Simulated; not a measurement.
# Pb2CoTeO6, BLYP: a self-consistent calculation at fixed positions

Program: an electronic-structure code (development build), plane waves with its own PAW datasets. The cell is strained, with displaced atoms. It was generated, and needn't be a real material.

## Input

Lengths are in Å, energies in eV and positions fractional. Keys for the starting density, mixing and convergence are left out.

```yaml
crystal:
  lattice:
    - [-2.803687, 2.735216, 3.852464]
    - [2.829531, -2.7729, 3.897398]
    - [2.779905, 2.749118, -3.879118]
  atoms:
    - { symbol: Pb, position: [0.249253, 0.752076, 0.502322] }
    - { symbol: Pb, position: [0.765918, 0.265436, 0.512649] }
    - { symbol: Co, position: [0.000116, 0.008986, 0.997397] }
    - { symbol: Te, position: [0.492579, 0.488324, 0.006464] }
    - { symbol: O, position: [0.250841, 0.247105, 0.505903] }
    - { symbol: O, position: [0.262191, 0.736555, 0.987496] }
    - { symbol: O, position: [0.750935, 0.747934, 0.489898] }
    - { symbol: O, position: [0.748619, 0.273908, 0.013766] }
    - { symbol: O, position: [0.258765, 0.267739, 0.008147] }
    - { symbol: O, position: [0.74294, 0.747758, 0.011914] }
kpoints:
  mp_grid: { grid: [4, 4, 5], shift: [0.0, 0.0, 0.0] }
magnetization:
  spin_polarized: false
scf:
  occupations: { method: methfessel_paxton, width: 0.0192 }
  lower_state_search: "off"
hamiltonian:
  pseudopotentials: { kind: paw }
  xc: blyp
basis:
  ecutwfc: 420
```

## Result

- Free energy: -39409.1609 eV per cell, -3940.9161 eV per atom (its zero depends on the PAW datasets)
- Energy extrapolated to zero smearing: -39409.1609 eV per cell
- Valence electrons: 97
- k-points at the start of the run: 42
- Spin: not polarised

Electrons near each atom are the smooth valence density's integral over a sphere (radii in Å: Pb 1.40, Co 1.39, Te 1.40, O 0.95). The spheres may overlap, only waves up to 11 Å⁻¹ are summed, and the values aren't ionic charges.

| Atom | Electrons |
|---|---|
| Pb 1 | 11.82 |
| Pb 2 | 11.82 |
| Co 3 | 16.96 |
| Te 4 | 15.87 |
| O 5 | 5.76 |
| O 6 | 5.78 |
| O 7 | 5.80 |
| O 8 | 5.82 |
| O 9 | 5.90 |
| O 10 | 5.74 |

Long-wave Fourier components of the smooth valence density, as its integral over the cell times exp(-iG·r), in electrons:

| h k l | d, Å | Re | Im |
|---|---|---|---|
| 0 1 0 | 4.558 | -0.14 | -1.51 |
| 1 0 -1 | 4.530 | -0.28 | -1.22 |
| 0 1 -1 | 4.497 | 1.12 | -2.33 |
| 1 0 0 | 4.456 | 2.71 | -0.56 |
| 1 -1 0 | 3.938 | 16.7 | 0.58 |
| 0 0 1 | 3.905 | 16.6 | -0.17 |
| 1 1 -1 | 3.875 | 16.5 | 0.99 |
| 1 -1 -1 | 2.805 | 26.1 | 2.54 |
| 0 2 -1 | 2.778 | 25.6 | 0.16 |
| 1 1 -2 | 2.754 | 25.4 | -0.47 |
| 1 1 0 | 2.747 | 25.2 | -1.23 |
| 2 0 -1 | 2.746 | 25.5 | 0.16 |
| 1 -1 1 | 2.742 | 25.3 | -0.29 |
| 1 -2 0 | 2.391 | 5.43 | 2.04 |

This state isn't known to be the ground state.
